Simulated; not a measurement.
# CrKP2S7, r2SCAN: a self-consistent calculation at fixed positions

Program: an electronic-structure code (development build), plane waves with its own PAW datasets. The cell matches entry 1526724 of the Crystallography Open Database, at 0.986 times its volume per atom.

## Input

Lengths are in Å, energies in eV and positions fractional. Keys for the starting density, mixing and convergence are left out.

```yaml
crystal:
  lattice:
    - [4.236564, 4.769058, 0.0]
    - [4.236564, -4.769058, 0.0]
    - [0.871176, 0.0, -6.213717]
  atoms:
    - { symbol: Cr, position: [0.5, 0.5, 0.0] }
    - { symbol: K, position: [0.0962, 0.9038, 0.5] }
    - { symbol: P, position: [0.0484, 0.3548, 0.9204] }
    - { symbol: P, position: [0.6452, 0.9516, 0.0796] }
    - { symbol: S, position: [0.8191, 0.4725, 0.769] }
    - { symbol: S, position: [0.5275, 0.1809, 0.231] }
    - { symbol: S, position: [0.5124, 0.8556, 0.8219] }
    - { symbol: S, position: [0.1444, 0.4876, 0.1781] }
    - { symbol: S, position: [0.3128, 0.3676, 0.7164] }
    - { symbol: S, position: [0.6324, 0.6872, 0.2836] }
    - { symbol: S, position: [0.9772, 0.0228, 0.0] }
kpoints:
  mp_grid: { grid: [3, 3, 3], shift: [0.0, 0.0, 0.0] }
magnetization:
  spin_polarized: false
scf:
  occupations: { method: fermi_dirac, width: 0.0438 }
  lower_state_search: "off"
hamiltonian:
  pseudopotentials: { kind: paw }
  xc: r2scan
basis:
  ecutwfc: 500
```

## Result

- Free energy: -12789.7572 eV per cell, -1162.7052 eV per atom (its zero depends on the PAW datasets)
- Energy extrapolated to zero smearing: -12789.7189 eV per cell
- Valence electrons: 75
- k-points at the start of the run: 10
- Spin: not polarised

Electrons near each atom are the smooth valence density's integral over a sphere (radii in Å: Cr 1.40, K 1.40, P 1.39, S 1.32). The spheres may overlap, only waves up to 11 Å⁻¹ are summed, and the values aren't ionic charges.

| Atom | Electrons |
|---|---|
| Cr 1 | 13.42 |
| K 2 | 7.80 |
| P 3 | 5.72 |
| P 4 | 5.72 |
| S 5 | 5.52 |
| S 6 | 5.52 |
| S 7 | 5.50 |
| S 8 | 5.50 |
| S 9 | 5.51 |
| S 10 | 5.51 |
| S 11 | 5.55 |

Long-wave Fourier components of the smooth valence density, as its integral over the cell times exp(-iG·r), in electrons:

| h k l | d, Å | Re | Im |
|---|---|---|---|
| 0 1 0 | 6.300 | -10.1 | 0.78 |
| 1 0 0 | 6.300 | -10.1 | -0.78 |
| 0 0 1 | 6.214 | 20.0 | 0.00 |
| 1 -1 0 | 4.769 | 14.3 | 3.79 |
| 0 1 1 | 4.674 | -9.93 | -8.37 |
| 1 0 1 | 4.674 | -9.93 | 8.37 |
| 0 1 -1 | 4.210 | -13.7 | -1.73 |
| 1 0 -1 | 4.210 | -13.7 | 1.73 |
| 1 1 0 | 4.196 | 5.93 | 0.00 |
| 1 -1 1 | 3.783 | 6.85 | 11.9 |
| 1 -1 -1 | 3.783 | 6.85 | 11.9 |
| 1 1 1 | 3.725 | 9.42 | 0.00 |
| 1 1 -1 | 3.273 | -2.07 | 0.00 |
| 0 2 0 | 3.150 | 15.8 | 9.60 |

This state isn't known to be the ground state.
